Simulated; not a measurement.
# F6MgPd, a composed functional: a self-consistent calculation at fixed positions

Program: an electronic-structure code (development build), plane waves with its own PAW datasets. The cell matches entry 1537398 of the Crystallography Open Database, at 0.983 times its volume per atom.

## Input

Lengths are in Å, energies in eV and positions fractional. Keys for the starting density, mixing and convergence are left out.

```yaml
crystal:
  lattice:
    - [2.47613784, 1.42959669, 4.46831504]
    - [-2.47613784, 1.42959669, 4.46831504]
    - [0.0, -2.85919338, 4.46831504]
  atoms:
    - { symbol: F, position: [0.244, 0.624, 0.907] }
    - { symbol: F, position: [0.907, 0.244, 0.624] }
    - { symbol: F, position: [0.624, 0.907, 0.244] }
    - { symbol: F, position: [0.756, 0.376, 0.093] }
    - { symbol: F, position: [0.093, 0.756, 0.376] }
    - { symbol: F, position: [0.376, 0.093, 0.756] }
    - { symbol: Mg, position: [0.5, 0.5, 0.5] }
    - { symbol: Pd, position: [0.0, 0.0, 0.0] }
kpoints:
  mp_grid: { grid: [5, 5, 5], shift: [0.0, 0.0, 0.0] }
magnetization:
  spin_polarized: false
scf:
  occupations: { method: fermi_dirac }
  lower_state_search: "off"
hamiltonian:
  pseudopotentials: { kind: paw }
  xc: { exchange: slater, correlation: pbe }
total_charge: -2
basis:
  ecutwfc: 420
```

## Result

- Free energy: -13373.3555 eV per cell, -1671.6694 eV per atom (its zero depends on the PAW datasets)
- Energy extrapolated to zero smearing: -13373.2566 eV per cell
- Valence electrons: 72
- k-points at the start of the run: 23
- Spin: not polarised

Electrons near each atom are the smooth valence density's integral over a sphere (radii in Å: F 0.96, Mg 1.40, Pd 1.40). The spheres may overlap, only waves up to 11 Å⁻¹ are summed, and the values aren't ionic charges.

| Atom | Electrons |
|---|---|
| F 1 | 6.82 |
| F 2 | 6.82 |
| F 3 | 6.82 |
| F 4 | 6.82 |
| F 5 | 6.82 |
| F 6 | 6.82 |
| Mg 7 | 9.71 |
| Pd 8 | 19.60 |

Long-wave Fourier components of the smooth valence density, as its integral over the cell times exp(-iG·r), in electrons:

| h k l | d, Å | Re | Im |
|---|---|---|---|
| 1 1 1 | 4.468 | 12.2 | 0.00 |
| 1 0 0 | 4.085 | 7.95 | 0.00 |
| 0 0 1 | 4.085 | 7.95 | 0.00 |
| 0 1 0 | 4.085 | 7.95 | 0.00 |
| 0 1 1 | 3.612 | 23.9 | 0.00 |
| 1 0 1 | 3.612 | 23.9 | 0.00 |
| 1 1 0 | 3.612 | 23.9 | 0.00 |
| 2 1 1 | 2.641 | 14.8 | 0.00 |
| 1 1 2 | 2.641 | 14.8 | 0.00 |
| 1 2 1 | 2.641 | 14.8 | 0.00 |
| 0 1 -1 | 2.476 | 2.22 | 0.00 |
| 1 0 -1 | 2.476 | 2.22 | 0.00 |
| 1 -1 0 | 2.476 | 2.22 | 0.00 |
| 2 1 2 | 2.273 | 2.02 | 0.00 |

This state isn't known to be the ground state.
